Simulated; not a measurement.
# Ga2Mn2La2, PBE0: a self-consistent calculation at fixed positions

Program: an electronic-structure code (development build), plane waves with its own PAW datasets. The cell is a known structure type with other elements put in, at an estimated volume. It was generated, and needn't be a real material.

## Input

Lengths are in Å, energies in eV and positions fractional. Keys for the starting density, mixing and convergence are left out.

```yaml
crystal:
  lattice:
    - [4.392789, 0.0, 0.0]
    - [0.0, 4.392789, 0.0]
    - [0.0, 0.0, 7.504006]
  symmetry: { detect: false, time_reversal: true }
  atoms:
    - { symbol: Ga, position: [0.25, 0.25, 0.7118] }
    - { symbol: Ga, position: [0.75, 0.75, 0.2882] }
    - { symbol: Mn, position: [0.75, 0.25, 0.5], spin: 4.5 }
    - { symbol: Mn, position: [0.25, 0.75, 0.5], spin: -4.5 }
    - { symbol: La, position: [0.25, 0.25, 0.1636] }
    - { symbol: La, position: [0.75, 0.75, 0.8364] }
kpoints:
  mp_grid: { grid: [3, 3, 1], shift: [0, 0, 0] }
magnetization:
  spin_polarized: true
scf:
  occupations: { method: fermi_dirac }
hamiltonian:
  pseudopotentials: { kind: paw }
  xc: pbe0
basis:
  ecutwfc: 420
```

## Result

The hybrid ran on the mesh above. Its free energy and density were then corrected to a 4×4×3 mesh, by adding the change that a PBE run showed between the two meshes.

- Free energy: -27873.0802 eV per cell, -4645.5134 eV per atom (its zero depends on the PAW datasets)
- Valence electrons: 78
- k-points at the start of the run: 5
- Spin: collinear
- Total spin moment of the cell: about 0.2 μB

Electrons near each atom are the smooth valence density's integral over a sphere (radii in Å: Ga 1.40, Mn 1.40, La 1.40). The spheres may overlap, only waves up to 11 Å⁻¹ are summed, and the values aren't ionic charges. The spin moments are the program's own, from other spheres that don't overlap.

| Atom | Electrons | Spin moment, μB |
|---|---|---|
| Ga 1 | 12.16 | -0.01 |
| Ga 2 | 12.16 | -0.01 |
| Mn 3 | 13.98 | 4.34 |
| Mn 4 | 13.99 | -4.31 |
| La 5 | 8.17 | 0.04 |
| La 6 | 8.17 | 0.04 |

Long-wave Fourier components of the smooth valence density, as its integral over the cell times exp(-iG·r), in electrons:

| h k l | d, Å | Re | Im |
|---|---|---|---|
| 0 0 1 | 7.504 | -24.4 | 0.00 |
| 0 1 1 | 3.791 | 10.5 | 0.00 |
| 0 1 -1 | 3.791 | -10.5 | 0.00 |
| 1 0 1 | 3.791 | 10.5 | 0.00 |
| 1 0 -1 | 3.791 | -10.5 | 0.00 |
| 0 0 2 | 3.752 | -0.33 | 0.00 |
| 1 1 0 | 3.106 | -5.83 | 0.00 |
| 1 -1 0 | 3.106 | 5.87 | 0.00 |
| 1 1 1 | 2.870 | -19.6 | 0.00 |
| 1 1 -1 | 2.870 | -19.6 | 0.00 |
| 1 -1 1 | 2.870 | 19.6 | 0.00 |
| 1 -1 -1 | 2.870 | 19.6 | 0.00 |
| 0 1 2 | 2.853 | -14.5 | 0.01 |
| 0 1 -2 | 2.853 | 14.5 | 0.01 |

This state isn't known to be the ground state.
